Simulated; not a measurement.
# GaTl2As2S6, PBE: a self-consistent calculation at fixed positions

Program: an electronic-structure code (development build), plane waves with its own PAW datasets. The cell is a known structure type with other elements put in, at an estimated volume. It was generated, and needn't be a real material.

## Input

Lengths are in Å, energies in eV and positions fractional. Keys for the starting density, mixing and convergence are left out.

```yaml
crystal:
  lattice:
    - [6.65075, 0.0, 0.0]
    - [-3.325375, 5.759719, 0.0]
    - [0.0, 0.0, 7.13263]
  atoms:
    - { symbol: Ga, position: [0.0, 0.0, 0.0] }
    - { symbol: Tl, position: [0.33333, 0.66667, 0.3823] }
    - { symbol: Tl, position: [0.66667, 0.33333, 0.6177] }
    - { symbol: As, position: [0.33333, 0.66667, 0.9266] }
    - { symbol: As, position: [0.66667, 0.33333, 0.0734] }
    - { symbol: S, position: [0.2051, 0.3346, 0.7684] }
    - { symbol: S, position: [0.6654, 0.8705, 0.7684] }
    - { symbol: S, position: [0.1295, 0.7949, 0.7684] }
    - { symbol: S, position: [0.7949, 0.6654, 0.2316] }
    - { symbol: S, position: [0.3346, 0.1295, 0.2316] }
    - { symbol: S, position: [0.8705, 0.2051, 0.2316] }
kpoints:
  mp_grid: { grid: [3, 3, 3], shift: [0.0, 0.0, 0.0] }
magnetization:
  spin_polarized: false
scf:
  occupations: { method: fermi_dirac }
  lower_state_search: "off"
hamiltonian:
  pseudopotentials: { kind: paw }
  xc: pbe
basis:
  ecutwfc: 420
```

## Result

- Free energy: -41798.8165 eV per cell, -3799.8924 eV per atom (its zero depends on the PAW datasets)
- Energy extrapolated to zero smearing: -41798.7186 eV per cell
- Valence electrons: 105
- k-points at the start of the run: 8
- Spin: not polarised

Electrons near each atom are the smooth valence density's integral over a sphere (radii in Å: Ga 1.40, Tl 1.40, As 1.40, S 1.32). The spheres may overlap, only waves up to 11 Å⁻¹ are summed, and the values aren't ionic charges.

| Atom | Electrons |
|---|---|
| Ga 1 | 11.86 |
| Tl 2 | 11.14 |
| Tl 3 | 11.14 |
| As 4 | 14.24 |
| As 5 | 14.24 |
| S 6 | 5.29 |
| S 7 | 5.29 |
| S 8 | 5.29 |
| S 9 | 5.29 |
| S 10 | 5.29 |
| S 11 | 5.29 |

Long-wave Fourier components of the smooth valence density, as its integral over the cell times exp(-iG·r), in electrons:

| h k l | d, Å | Re | Im |
|---|---|---|---|
| 0 0 1 | 7.133 | 23.3 | 0.00 |
| 0 1 0 | 5.760 | -7.89 | 0.00 |
| 1 0 0 | 5.760 | -7.89 | 0.00 |
| 1 -1 0 | 5.760 | -7.89 | 0.00 |
| 0 1 1 | 4.481 | 2.18 | 0.00 |
| 0 1 -1 | 4.481 | 12.3 | 0.00 |
| 1 0 1 | 4.481 | 12.3 | 0.00 |
| 1 0 -1 | 4.481 | 2.18 | 0.00 |
| 1 -1 1 | 4.481 | 2.18 | 0.00 |
| 1 -1 -1 | 4.481 | 12.3 | 0.00 |
| 0 0 2 | 3.566 | 4.99 | 0.00 |
| 2 -1 0 | 3.325 | 39.3 | 0.00 |
| 1 1 0 | 3.325 | 39.3 | 0.00 |
| 1 -2 0 | 3.325 | 39.3 | 0.00 |

This state isn't known to be the ground state.
